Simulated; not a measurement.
# CaN2, PBE: a self-consistent calculation at fixed positions

Program: an electronic-structure code (development build), plane waves with its own PAW datasets. The cell is a known structure type with other elements put in, at an estimated volume. It was generated, and needn't be a real material.

## Input

Lengths are in Å, energies in eV and positions fractional. Keys for the starting density, mixing and convergence are left out.

```yaml
crystal:
  lattice:
    - [1.557801, 2.698187, 0.0]
    - [-1.557801, 2.698187, 0.0]
    - [0.0, -1.798791, 5.893415]
  atoms:
    - { symbol: Ca, position: [0.0, 0.0, 0.0] }
    - { symbol: "N", position: [0.177, 0.177, 0.531] }
    - { symbol: "N", position: [0.823, 0.823, 0.469] }
kpoints:
  mp_grid: { grid: [7, 7, 3], shift: [0.5, 0.5, 0.0] }
magnetization:
  spin_polarized: false
scf:
  occupations: { method: fermi_dirac }
  lower_state_search: "off"
hamiltonian:
  pseudopotentials: { kind: paw }
  xc: pbe
basis:
  ecutwfc: 420
```

## Result

- Free energy: -2579.0632 eV per cell, -859.6877 eV per atom (its zero depends on the PAW datasets)
- Energy extrapolated to zero smearing: -2579.0299 eV per cell
- Valence electrons: 20
- k-points at the start of the run: 44
- Spin: not polarised

Electrons near each atom are the smooth valence density's integral over a sphere (radii in Å: Ca 1.40, N 1.02). The spheres may overlap, only waves up to 11 Å⁻¹ are summed, and the values aren't ionic charges.

| Atom | Electrons |
|---|---|
| Ca 1 | 8.56 |
| N 2 | 4.42 |
| N 3 | 4.42 |

Long-wave Fourier components of the smooth valence density, as the integral over the cell of the density times exp(-iG·r), in electrons:

| h k l | d, Å | Re | Im |
|---|---|---|---|
| 0 0 1 | 5.893 | -0.59 | 0.00 |
| 0 0 2 | 2.947 | 11.3 | 0.00 |
| 0 1 0 | 2.667 | 7.61 | 0.00 |
| 1 0 0 | 2.667 | 7.61 | 0.00 |
| 1 1 -1 | 2.667 | 7.60 | 0.00 |
| 0 1 -1 | 2.581 | 1.39 | 0.00 |
| 1 0 -1 | 2.581 | 1.39 | 0.00 |
| 1 1 0 | 2.581 | 1.37 | 0.00 |
| 0 1 1 | 2.303 | 3.15 | 0.00 |
| 1 0 1 | 2.303 | 3.15 | 0.00 |
| 1 1 -2 | 2.303 | 3.13 | 0.00 |
| 0 1 -2 | 2.145 | 7.20 | 0.00 |
| 1 0 -2 | 2.145 | 7.20 | 0.00 |
| 1 1 1 | 2.145 | 7.20 | 0.00 |

This state isn't known to be the ground state.
